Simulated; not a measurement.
# Cr2O4H2, r2SCAN: a self-consistent calculation at fixed positions

Program: an electronic-structure code (development build), plane waves with its own PAW datasets. The cell is a known structure type with other elements put in, at an estimated volume. It was generated, and needn't be a real material.

## Input

Lengths are in Å, energies in eV and positions fractional. Keys for the starting density, mixing and convergence are left out.

```yaml
crystal:
  lattice:
    - [2.93357036, 0.0, 0.0]
    - [-1.46678518, 2.54054868, 0.0]
    - [-2.93357036, 1.69369167, 9.02056079]
  atoms:
    - { symbol: Cr, position: [0.0, 0.0, 0.0], spin: 3.0 }
    - { symbol: Cr, position: [0.0, 0.0, 0.5], spin: -3.0 }
    - { symbol: O, position: [0.4051, 0.5949, 0.10765] }
    - { symbol: O, position: [0.4051, 0.5949, 0.60765] }
    - { symbol: O, position: [0.5949, 0.4051, 0.39235] }
    - { symbol: O, position: [0.5949, 0.4051, 0.89235] }
    - { symbol: H, position: [0.5, 0.5, 0.25] }
    - { symbol: H, position: [0.5, 0.5, 0.75] }
kpoints:
  mp_grid: { grid: [7, 7, 2], shift: [0.0, 0.0, 0.5] }
magnetization:
  spin_polarized: true
scf:
  occupations: { method: fermi_dirac, width: 0.0352 }
hamiltonian:
  pseudopotentials: { kind: paw }
  xc: r2scan
basis:
  ecutwfc: 500
```

## Result

- Free energy: -9076.1534 eV per cell, -1134.5192 eV per atom (its zero depends on the PAW datasets)
- Energy extrapolated to zero smearing: -9076.1534 eV per cell
- Valence electrons: 54
- k-points at the start of the run: 28
- Spin: collinear
- Total spin moment of the cell: about 0.0 μB

Electrons near each atom are the smooth valence density's integral over a sphere (radii in Å: Cr 1.40, O 0.95, H 0.66). The spheres may overlap, only waves up to 11 Å⁻¹ are summed, and the values aren't ionic charges. The spin moments are the program's own, from other spheres that don't overlap.

| Atom | Electrons | Spin moment, μB |
|---|---|---|
| Cr 1 | 14.40 | 2.40 |
| Cr 2 | 14.40 | -2.40 |
| O 3 | 5.86 | 0.01 |
| O 4 | 5.86 | -0.01 |
| O 5 | 5.86 | -0.01 |
| O 6 | 5.86 | 0.01 |
| H 7 | 0.68 | 0.00 |
| H 8 | 0.68 | 0.00 |

Long-wave Fourier components of the smooth valence density, as its integral over the cell times exp(-iG·r), in electrons:

| h k l | d, Å | Re | Im |
|---|---|---|---|
| 0 0 2 | 4.510 | 25.8 | 0.00 |
| 0 1 0 | 2.497 | 2.52 | 0.00 |
| 1 0 0 | 2.497 | 2.52 | 0.00 |
| 1 -1 -2 | 2.497 | 2.52 | 0.00 |
| 0 1 2 | 2.378 | 22.0 | 0.00 |
| 1 0 -2 | 2.378 | 22.0 | 0.00 |
| 1 -1 0 | 2.378 | 22.0 | 0.00 |
| 0 0 4 | 2.255 | 2.82 | 0.00 |
| 0 1 -2 | 2.031 | 5.08 | 0.00 |
| 1 0 2 | 2.031 | 5.08 | 0.00 |
| 1 -1 -4 | 2.031 | 5.08 | 0.00 |
| 1 0 -4 | 1.852 | 22.4 | 0.00 |
| 1 -1 2 | 1.852 | 22.4 | 0.00 |
| 0 1 4 | 1.852 | 22.4 | 0.00 |

This state isn't known to be the ground state.
